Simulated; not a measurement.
# Ga14Rb2, PBE: a self-consistent calculation at fixed positions

Program: an electronic-structure code (development build), plane waves with its own PAW datasets. The cell is strained, with displaced atoms. It was generated, and needn't be a real material.

## Input

Lengths are in Å, energies in eV and positions fractional. Keys for the starting density, mixing and convergence are left out.

```yaml
crystal:
  lattice:
    - [6.045117, 3.450332, 0.086175]
    - [6.038418, -3.438733, -0.059219]
    - [-2.031794, -3.656128, -9.610563]
  atoms:
    - { symbol: Ga, position: [0.75415, 0.141295, 0.556] }
    - { symbol: Ga, position: [0.264136, 0.840552, 0.439863] }
    - { symbol: Ga, position: [0.573667, 0.46945, 0.152854] }
    - { symbol: Ga, position: [0.405223, 0.530433, 0.875028] }
    - { symbol: Ga, position: [0.462108, 0.171217, 0.263535] }
    - { symbol: Ga, position: [0.584586, 0.737256, 0.726721] }
    - { symbol: Ga, position: [0.534789, 0.174284, 0.710156] }
    - { symbol: Ga, position: [0.044175, 0.203405, 0.226884] }
    - { symbol: Ga, position: [0.420912, 0.854032, 0.245727] }
    - { symbol: Ga, position: [0.928089, 0.816654, 0.734264] }
    - { symbol: Rb, position: [0.116898, 0.213582, 0.935487] }
    - { symbol: Rb, position: [0.822963, 0.862177, 0.069519] }
    - { symbol: Ga, position: [0.820111, 0.892803, 0.43255] }
    - { symbol: Ga, position: [0.689959, 0.633468, 0.567422] }
    - { symbol: Ga, position: [0.093912, 0.20094, 0.531169] }
    - { symbol: Ga, position: [0.264018, 0.466807, 0.44237] }
kpoints:
  mp_grid: { grid: [4, 3, 2], shift: [0.0, 0.0, 0.5] }
magnetization:
  spin_polarized: false
scf:
  occupations: { method: fermi_dirac }
  lower_state_search: "off"
hamiltonian:
  pseudopotentials: { kind: paw }
  xc: pbe
basis:
  ecutwfc: 420
```

## Result

- Free energy: -59493.6159 eV per cell, -3718.3510 eV per atom (its zero depends on the PAW datasets)
- Energy extrapolated to zero smearing: -59493.5326 eV per cell
- Valence electrons: 200
- k-points at the start of the run: 12
- Spin: not polarised

Electrons near each atom are the smooth valence density's integral over a sphere (radii in Å: Ga 1.40, Rb 1.40). The spheres may overlap, only waves up to 11 Å⁻¹ are summed, and the values aren't ionic charges.

| Atom | Electrons |
|---|---|
| Ga 1 | 12.39 |
| Ga 2 | 12.19 |
| Ga 3 | 11.84 |
| Ga 4 | 11.78 |
| Ga 5 | 12.19 |
| Ga 6 | 12.23 |
| Ga 7 | 11.95 |
| Ga 8 | 12.03 |
| Ga 9 | 12.13 |
| Ga 10 | 12.11 |
| Rb 11 | 7.45 |
| Rb 12 | 7.46 |
| Ga 13 | 12.29 |
| Ga 14 | 12.34 |
| Ga 15 | 11.83 |
| Ga 16 | 11.84 |

Long-wave Fourier components of the smooth valence density, as the integral over the cell of the density times exp(-iG·r), in electrons:

| h k l | d, Å | Re | Im |
|---|---|---|---|
| 0 0 1 | 9.527 | -44.0 | -4.31 |
| 1 1 0 | 5.907 | 3.85 | 0.96 |
| 1 0 -1 | 5.906 | 14.4 | -6.31 |
| 0 1 0 | 5.809 | 15.3 | 1.41 |
| 0 1 1 | 5.585 | -32.0 | -12.6 |
| 1 1 -1 | 5.572 | 21.8 | -2.14 |
| 1 0 0 | 5.446 | -24.2 | 5.49 |
| 0 0 2 | 4.763 | -9.61 | -8.59 |
| 1 0 -2 | 4.680 | -5.93 | -7.03 |
| 1 1 1 | 4.605 | -11.2 | -5.85 |
| 0 1 -1 | 4.506 | -2.09 | 4.77 |
| 0 1 2 | 4.206 | -19.7 | -5.18 |
| 1 1 -2 | 4.160 | 29.6 | -1.01 |
| 1 0 1 | 4.055 | -28.8 | -3.56 |

This state isn't known to be the ground state.
